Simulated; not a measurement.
# Se2Bi4O4, PBE: a self-consistent calculation at fixed positions

Program: an electronic-structure code (development build), plane waves with its own PAW datasets. The cell is strained, with displaced atoms. It was generated, and needn't be a real material.

## Input

Lengths are in Å, energies in eV and positions fractional. Keys for the starting density, mixing and convergence are left out.

```yaml
crystal:
  lattice:
    - [-1.987352, 1.969097, 6.171481]
    - [3.913496, -0.047901, -0.004239]
    - [-0.095802, 7.674808, 0.033701]
  atoms:
    - { symbol: Se, position: [0.002664, 0.987795, 0.017822] }
    - { symbol: Se, position: [0.000953, 0.999262, 0.494171] }
    - { symbol: Bi, position: [0.722231, 0.355733, 0.309626] }
    - { symbol: Bi, position: [0.705832, 0.358054, 0.835941] }
    - { symbol: Bi, position: [0.303972, 0.66036, 0.168323] }
    - { symbol: Bi, position: [0.274799, 0.610197, 0.676875] }
    - { symbol: O, position: [0.004256, 0.013828, 0.270591] }
    - { symbol: O, position: [0.987867, 0.986779, 0.733929] }
    - { symbol: O, position: [0.995853, 0.473435, 0.992152] }
    - { symbol: O, position: [0.997338, 0.502028, 0.496647] }
kpoints:
  mp_grid: { grid: [3, 5, 3], shift: [0.0, 0.5, 0.0] }
magnetization:
  spin_polarized: false
scf:
  occupations: { method: methfessel_paxton, width: 0.0882 }
  lower_state_search: "off"
hamiltonian:
  pseudopotentials: { kind: paw }
  xc: pbe
basis:
  ecutwfc: 420
```

## Result

- Free energy: -62781.0915 eV per cell, -6278.1092 eV per atom (its zero depends on the PAW datasets)
- Energy extrapolated to zero smearing: -62781.0920 eV per cell
- Valence electrons: 116
- k-points at the start of the run: 23
- Spin: not polarised

Electrons near each atom are the smooth valence density's integral over a sphere (radii in Å: Se 1.40, Bi 1.40, O 0.95). The spheres may overlap, only waves up to 11 Å⁻¹ are summed, and the values aren't ionic charges.

| Atom | Electrons |
|---|---|
| Se 1 | 15.47 |
| Se 2 | 16.41 |
| Bi 3 | 12.64 |
| Bi 4 | 12.61 |
| Bi 5 | 12.66 |
| Bi 6 | 12.61 |
| O 7 | 5.86 |
| O 8 | 5.71 |
| O 9 | 5.71 |
| O 10 | 5.71 |

Long-wave Fourier components of the smooth valence density, as the integral over the cell of the density times exp(-iG·r), in electrons:

| h k l | d, Å | Re | Im |
|---|---|---|---|
| 0 0 1 | 7.308 | 1.18 | -2.62 |
| 1 0 0 | 6.161 | 39.0 | 0.37 |
| 1 0 1 | 5.631 | -2.19 | 0.26 |
| 1 0 -1 | 4.131 | -4.08 | 1.89 |
| 1 -1 0 | 3.731 | 1.68 | 0.33 |
| 0 1 0 | 3.727 | 0.05 | -0.54 |
| 1 0 2 | 3.672 | -0.26 | -1.49 |
| 0 0 2 | 3.654 | 2.16 | -1.67 |
| 1 -1 1 | 3.488 | -2.81 | -1.40 |
| 0 1 1 | 3.419 | -0.98 | -3.26 |
| 0 1 -1 | 3.229 | -1.43 | 3.54 |
| 2 0 1 | 3.210 | 0.81 | -1.74 |
| 1 -1 -1 | 3.179 | -1.69 | -1.39 |
| 2 0 0 | 3.080 | 11.1 | 0.86 |

This state isn't known to be the ground state.
